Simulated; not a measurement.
# Pd4Sn4Sr4, a composed functional: a self-consistent calculation at fixed positions

Program: an electronic-structure code (development build), plane waves with its own PAW datasets. The cell is a known structure type with other elements put in, at an estimated volume. It was generated, and needn't be a real material.

## Input

Lengths are in Å, energies in eV and positions fractional. Keys for the starting density, mixing and convergence are left out.

```yaml
crystal:
  lattice:
    - [7.53499, 0.0, 0.0]
    - [0.0, 4.641726, 0.0]
    - [0.0, 0.0, 7.88484]
  atoms:
    - { symbol: Pd, position: [0.29831, 0.25, 0.39391] }
    - { symbol: Pd, position: [0.20169, 0.75, 0.89391] }
    - { symbol: Pd, position: [0.79831, 0.25, 0.10609] }
    - { symbol: Pd, position: [0.70169, 0.75, 0.60609] }
    - { symbol: Sn, position: [0.16234, 0.25, 0.07482] }
    - { symbol: Sn, position: [0.33766, 0.75, 0.57482] }
    - { symbol: Sn, position: [0.66234, 0.25, 0.42518] }
    - { symbol: Sn, position: [0.83766, 0.75, 0.92518] }
    - { symbol: Sr, position: [0.0183, 0.25, 0.68232] }
    - { symbol: Sr, position: [0.4817, 0.75, 0.18232] }
    - { symbol: Sr, position: [0.5183, 0.25, 0.81768] }
    - { symbol: Sr, position: [0.9817, 0.75, 0.31768] }
kpoints:
  mp_grid: { grid: [3, 4, 3], shift: [0.5, 0.5, 0.0] }
magnetization:
  spin_polarized: false
scf:
  occupations: { method: fermi_dirac }
  lower_state_search: "off"
hamiltonian:
  pseudopotentials: { kind: paw }
  xc: { exchange: rpbe, correlation: pbe }
basis:
  ecutwfc: 420
```

## Result

- Free energy: -66265.1764 eV per cell, -5522.0980 eV per atom (its zero depends on the PAW datasets)
- Energy extrapolated to zero smearing: -66265.0771 eV per cell
- Valence electrons: 168
- k-points at the start of the run: 8
- Spin: not polarised

Electrons near each atom are the smooth valence density's integral over a sphere (radii in Å: Pd 1.40, Sn 1.40, Sr 1.40). The spheres may overlap, only waves up to 11 Å⁻¹ are summed, and the values aren't ionic charges.

| Atom | Electrons |
|---|---|
| Pd 1 | 17.39 |
| Pd 2 | 17.39 |
| Pd 3 | 17.39 |
| Pd 4 | 17.39 |
| Sn 5 | 12.38 |
| Sn 6 | 12.38 |
| Sn 7 | 12.38 |
| Sn 8 | 12.38 |
| Sr 9 | 8.13 |
| Sr 10 | 8.13 |
| Sr 11 | 8.13 |
| Sr 12 | 8.13 |

Long-wave Fourier components of the smooth valence density, as its integral over the cell times exp(-iG·r), in electrons:

| h k l | d, Å | Re | Im |
|---|---|---|---|
| 1 0 1 | 5.447 | 24.1 | 0.00 |
| 1 0 -1 | 5.447 | 24.1 | 0.00 |
| 0 1 1 | 4.000 | -30.4 | 0.00 |
| 0 1 -1 | 4.000 | 30.4 | 0.00 |
| 0 0 2 | 3.942 | 20.3 | 0.00 |
| 2 0 0 | 3.768 | -39.6 | 0.00 |
| 1 1 1 | 3.533 | 12.1 | 0.00 |
| 1 1 -1 | 3.533 | 12.1 | 0.00 |
| 1 -1 1 | 3.533 | -12.1 | 0.00 |
| 1 -1 -1 | 3.533 | -12.1 | 0.00 |
| 1 0 2 | 3.493 | 21.1 | 0.00 |
| 1 0 -2 | 3.493 | -21.1 | 0.00 |
| 2 0 1 | 3.399 | 7.82 | 0.00 |
| 2 0 -1 | 3.399 | -7.82 | 0.00 |

This state isn't known to be the ground state.
